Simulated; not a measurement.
# Bi4Nb4Se4, a composed functional: a self-consistent calculation at fixed positions

Program: an electronic-structure code (development build), plane waves with its own PAW datasets. The cell is a known structure type with other elements put in, at an estimated volume. It was generated, and needn't be a real material.

## Input

Lengths are in Å, energies in eV and positions fractional. Keys for the starting density, mixing and convergence are left out.

```yaml
crystal:
  lattice:
    - [7.730848, 0.0, 0.0]
    - [0.0, 3.751773, 0.0]
    - [0.0, 0.0, 9.399655]
  atoms:
    - { symbol: Bi, position: [0.87147, 0.25, 0.37255] }
    - { symbol: Bi, position: [0.62853, 0.75, 0.87255] }
    - { symbol: Bi, position: [0.37147, 0.25, 0.12745] }
    - { symbol: Bi, position: [0.12853, 0.75, 0.62745] }
    - { symbol: Nb, position: [0.01489, 0.75, 0.17185] }
    - { symbol: Nb, position: [0.48511, 0.25, 0.67185] }
    - { symbol: Nb, position: [0.51489, 0.75, 0.32815] }
    - { symbol: Nb, position: [0.98511, 0.25, 0.82815] }
    - { symbol: Se, position: [0.1694, 0.25, 0.4485] }
    - { symbol: Se, position: [0.3306, 0.75, 0.9485] }
    - { symbol: Se, position: [0.6694, 0.25, 0.0515] }
    - { symbol: Se, position: [0.8306, 0.75, 0.5515] }
kpoints:
  mp_grid: { grid: [3, 5, 2], shift: [0.0, 0.5, 0.5] }
magnetization:
  spin_polarized: false
scf:
  occupations: { method: cold, width: 0.0341 }
  lower_state_search: "off"
hamiltonian:
  pseudopotentials: { kind: paw }
  xc: { exchange: b88, correlation: lda }
basis:
  ecutwfc: 420
```

## Result

- Free energy: -90659.9723 eV per cell, -7554.9977 eV per atom (its zero depends on the PAW datasets)
- Energy extrapolated to zero smearing: -90659.9706 eV per cell
- Valence electrons: 176
- k-points at the start of the run: 6
- Spin: not polarised

Electrons near each atom are the smooth valence density's integral over a sphere (radii in Å: Bi 1.40, Nb 1.40, Se 1.40). The spheres may overlap, only waves up to 11 Å⁻¹ are summed, and the values aren't ionic charges.

| Atom | Electrons |
|---|---|
| Bi 1 | 13.28 |
| Bi 2 | 13.28 |
| Bi 3 | 13.28 |
| Bi 4 | 13.28 |
| Nb 5 | 11.11 |
| Nb 6 | 11.11 |
| Nb 7 | 11.11 |
| Nb 8 | 11.11 |
| Se 9 | 15.44 |
| Se 10 | 15.44 |
| Se 11 | 15.44 |
| Se 12 | 15.44 |

Long-wave Fourier components of the smooth valence density, as its integral over the cell times exp(-iG·r), in electrons:

| h k l | d, Å | Re | Im |
|---|---|---|---|
| 1 0 1 | 5.971 | -29.9 | 0.00 |
| 1 0 -1 | 5.971 | -29.9 | 0.00 |
| 0 0 2 | 4.700 | 19.7 | 0.00 |
| 1 0 2 | 4.016 | -5.46 | 0.00 |
| 1 0 -2 | 4.016 | 5.46 | 0.00 |
| 2 0 0 | 3.865 | 5.59 | 0.00 |
| 2 0 1 | 3.575 | 8.56 | 0.00 |
| 2 0 -1 | 3.575 | -8.56 | 0.00 |
| 0 1 1 | 3.485 | -13.8 | 0.00 |
| 0 1 -1 | 3.485 | 13.8 | 0.00 |
| 1 1 1 | 3.177 | 22.0 | 0.00 |
| 1 1 -1 | 3.177 | 22.0 | 0.00 |
| 1 -1 1 | 3.177 | -22.0 | 0.00 |
| 1 -1 -1 | 3.177 | -22.0 | 0.00 |

This state isn't known to be the ground state.
